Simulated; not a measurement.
# RhNb, r2SCAN: a self-consistent calculation at fixed positions

Program: an electronic-structure code (development build), plane waves with its own PAW datasets. The cell is a known structure type with other elements put in, at an estimated volume. It was generated, and needn't be a real material.

## Input

Lengths are in Å, energies in eV and positions fractional. Keys for the starting density, mixing and convergence are left out.

```yaml
crystal:
  lattice:
    - [3.130136, 0.0, 0.0]
    - [0.0, 3.130136, 0.0]
    - [0.0, 0.0, 3.130136]
  atoms:
    - { symbol: Rh, position: [0.5, 0.5, 0.5] }
    - { symbol: Nb, position: [0.0, 0.0, 0.0] }
kpoints:
  mp_grid: { grid: [6, 6, 6], shift: [0.0, 0.0, 0.0] }
magnetization:
  spin_polarized: false
scf:
  occupations: { method: fermi_dirac }
  lower_state_search: "off"
hamiltonian:
  pseudopotentials: { kind: paw }
  xc: r2scan
basis:
  ecutwfc: 500
```

## Result

- Free energy: -10979.3217 eV per cell, -5489.6609 eV per atom (its zero depends on the PAW datasets)
- Energy extrapolated to zero smearing: -10979.2740 eV per cell
- Valence electrons: 30
- k-points at the start of the run: 20
- Spin: not polarised

Electrons near each atom are the smooth valence density's integral over a sphere (radii in Å: Rh 1.40, Nb 1.40). The spheres may overlap, only waves up to 11 Å⁻¹ are summed, and the values aren't ionic charges.

| Atom | Electrons |
|---|---|
| Rh 1 | 16.60 |
| Nb 2 | 11.44 |

Long-wave Fourier components of the smooth valence density, as the integral over the cell of the density times exp(-iG·r), in electrons:

| h k l | d, Å | Re | Im |
|---|---|---|---|
| 0 0 1 | 3.130 | -4.05 | 0.00 |
| 0 1 0 | 3.130 | -4.05 | 0.00 |
| 1 0 0 | 3.130 | -4.05 | 0.00 |
| 0 1 1 | 2.213 | 12.1 | 0.00 |
| 0 1 -1 | 2.213 | 12.1 | 0.00 |
| 1 0 1 | 2.213 | 12.1 | 0.00 |
| 1 0 -1 | 2.213 | 12.1 | 0.00 |
| 1 1 0 | 2.213 | 12.1 | 0.00 |
| 1 -1 0 | 2.213 | 12.1 | 0.00 |
| 1 1 1 | 1.807 | -2.55 | 0.00 |
| 1 1 -1 | 1.807 | -2.55 | 0.00 |
| 1 -1 1 | 1.807 | -2.55 | 0.00 |
| 1 -1 -1 | 1.807 | -2.55 | 0.00 |
| 0 0 2 | 1.565 | 6.24 | 0.00 |

This state isn't known to be the ground state.
